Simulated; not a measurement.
# Cu4Hg2S4, a composed functional: a self-consistent calculation at fixed positions

Program: an electronic-structure code (development build), plane waves with its own PAW datasets. The cell is a known structure type with other elements put in, then strained and with its atoms displaced. It was generated, and needn't be a real material.

## Input

Lengths are in Å, energies in eV and positions fractional. Keys for the starting density, mixing and convergence are left out.

```yaml
crystal:
  lattice:
    - [3.806138, -0.012758, 0.07759]
    - [-0.025283, 7.536805, -0.020214]
    - [-1.704643, -0.009763, 5.917733]
  atoms:
    - { symbol: Cu, position: [0.614681, 0.152393, 0.412126] }
    - { symbol: Cu, position: [0.375301, 0.654603, 0.098562] }
    - { symbol: Cu, position: [0.373947, 0.846926, 0.594611] }
    - { symbol: Cu, position: [0.61172, 0.345122, 0.901386] }
    - { symbol: Hg, position: [0.000588, 0.003565, 0.999775] }
    - { symbol: Hg, position: [0.010652, 0.5032, 0.501789] }
    - { symbol: S, position: [0.195711, 0.364738, 0.230722] }
    - { symbol: S, position: [0.789387, 0.87294, 0.257662] }
    - { symbol: S, position: [0.801612, 0.624768, 0.766299] }
    - { symbol: S, position: [0.219076, 0.131567, 0.734599] }
kpoints:
  mp_grid: { grid: [5, 3, 3], shift: [0.0, 0.0, 0.0] }
magnetization:
  spin_polarized: false
scf:
  occupations: { method: fermi_dirac }
  lower_state_search: "off"
hamiltonian:
  pseudopotentials: { kind: paw }
  xc: { exchange: rpw86, correlation: none }
basis:
  ecutwfc: 420
```

## Result

- Free energy: -57577.6523 eV per cell, -5757.7652 eV per atom (its zero depends on the PAW datasets)
- Energy extrapolated to zero smearing: -57577.6514 eV per cell
- Valence electrons: 140
- k-points at the start of the run: 23
- Spin: not polarised

Electrons near each atom are the smooth valence density's integral over a sphere (radii in Å: Cu 1.40, Hg 1.40, S 1.32). The spheres may overlap, only waves up to 11 Å⁻¹ are summed, and the values aren't ionic charges.

| Atom | Electrons |
|---|---|
| Cu 1 | 18.37 |
| Cu 2 | 18.38 |
| Cu 3 | 18.34 |
| Cu 4 | 18.46 |
| Hg 5 | 18.95 |
| Hg 6 | 18.94 |
| S 7 | 5.57 |
| S 8 | 5.62 |
| S 9 | 5.61 |
| S 10 | 5.61 |

Long-wave Fourier components of the smooth valence density, as its integral over the cell times exp(-iG·r), in electrons:

| h k l | d, Å | Re | Im |
|---|---|---|---|
| 0 1 0 | 7.537 | 0.41 | -0.36 |
| 0 0 1 | 5.951 | -0.52 | 0.84 |
| 0 1 -1 | 4.682 | -1.65 | -0.19 |
| 0 1 1 | 4.659 | 0.70 | -0.47 |
| 0 2 0 | 3.768 | 5.79 | -1.31 |
| 1 0 0 | 3.679 | -13.6 | -2.79 |
| 1 0 -1 | 3.566 | 0.92 | 1.20 |
| 1 -1 0 | 3.316 | -25.9 | -0.44 |
| 1 1 0 | 3.296 | 24.9 | 2.12 |
| 1 -1 -1 | 3.229 | 25.2 | 0.76 |
| 1 1 -1 | 3.218 | 26.6 | -1.15 |
| 0 2 -1 | 3.191 | 19.5 | 0.37 |
| 0 2 1 | 3.176 | -20.2 | 0.58 |
| 0 0 2 | 2.976 | 35.8 | -1.09 |

This state isn't known to be the ground state.
